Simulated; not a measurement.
# Mo6S8Co, PBE: a self-consistent calculation at fixed positions

Program: an electronic-structure code (development build), plane waves with its own PAW datasets. The cell is a slab in vacuum. It was generated, and needn't be a real material.

## Input

Lengths are in Å, energies in eV and positions fractional. Keys for the starting density, mixing and convergence are left out.

```yaml
crystal:
  lattice:
    - [6.556412, 0.0, 0.0]
    - [0.043273, 6.46836, 0.0]
    - [0.0, 0.0, 22.99087323]
  atoms:
    - { symbol: Mo, position: [0.225104, 0.518747, 0.51977504] }
    - { symbol: Mo, position: [0.423554, 0.216441, 0.5596657] }
    - { symbol: Mo, position: [0.592665, 0.413171, 0.46515014] }
    - { symbol: Mo, position: [0.833964, 0.456954, 0.56391717] }
    - { symbol: Mo, position: [0.630555, 0.782084, 0.53495054] }
    - { symbol: Mo, position: [0.449709, 0.589184, 0.63028808] }
    - { symbol: S, position: [0.769817, 0.109221, 0.51234027] }
    - { symbol: S, position: [0.358074, 0.781567, 0.44300553] }
    - { symbol: S, position: [0.139758, 0.32489, 0.60889544] }
    - { symbol: S, position: [0.25288, 0.841729, 0.57918234] }
    - { symbol: S, position: [0.604438, 0.290131, 0.36971193] }
    - { symbol: S, position: [0.874258, 0.616615, 0.46472932] }
    - { symbol: Co, position: [0.011703, 0.00573, 0.39761431] }
    - { symbol: S, position: [0.254489, 0.260369, 0.46642676] }
    - { symbol: S, position: [0.781134, 0.72256, 0.62040862] }
kpoints:
  mp_grid: { grid: [3, 3, 1], shift: [0.5, 0.5, 0.0] }
magnetization:
  spin_polarized: false
scf:
  occupations: { method: fermi_dirac }
  lower_state_search: "off"
hamiltonian:
  pseudopotentials: { kind: paw }
  xc: pbe
efield:
  axis: 3
  dipole_correction: true
basis:
  ecutwfc: 420
```

## Result

- Free energy: -42075.9356 eV per cell, -2805.0624 eV per atom (its zero depends on the PAW datasets)
- Energy extrapolated to zero smearing: -42075.6076 eV per cell
- Valence electrons: 149
- k-points at the start of the run: 5
- Spin: not polarised

Electrons near each atom are the smooth valence density's integral over a sphere (radii in Å: Mo 1.40, S 1.32, Co 1.39). The spheres may overlap, only waves up to 11 Å⁻¹ are summed, and the values aren't ionic charges.

| Atom | Electrons |
|---|---|
| Mo 1 | 13.14 |
| Mo 2 | 12.81 |
| Mo 3 | 12.88 |
| Mo 4 | 12.99 |
| Mo 5 | 12.91 |
| Mo 6 | 12.61 |
| S 7 | 5.44 |
| S 8 | 5.14 |
| S 9 | 5.57 |
| S 10 | 5.38 |
| S 11 | 5.12 |
| S 12 | 5.49 |
| Co 13 | 15.72 |
| S 14 | 5.73 |
| S 15 | 5.80 |

Long-wave Fourier components of the smooth valence density, as its integral over the cell times exp(-iG·r), in electrons:

| h k l | d, Å | Re | Im |
|---|---|---|---|
| 0 0 1 | 22.991 | -130 | 14.3 |
| 0 0 2 | 11.495 | 84.2 | -22.1 |
| 0 0 3 | 7.664 | -32.8 | 21.6 |
| 1 0 0 | 6.556 | -16.1 | 2.29 |
| 0 1 0 | 6.468 | -24.5 | -2.33 |
| 1 0 1 | 6.305 | 17.0 | -14.7 |
| 1 0 -1 | 6.305 | 11.7 | 10.0 |
| 0 1 1 | 6.227 | 14.3 | -15.1 |
| 0 1 -1 | 6.227 | 30.2 | 20.7 |
| 0 0 4 | 5.748 | -3.48 | -16.1 |
| 1 0 2 | 5.695 | -13.7 | 21.3 |
| 1 0 -2 | 5.695 | -7.68 | -16.2 |
| 0 1 2 | 5.637 | -7.26 | 22.6 |
| 0 1 -2 | 5.637 | -27.2 | -30.2 |

This state isn't known to be the ground state.
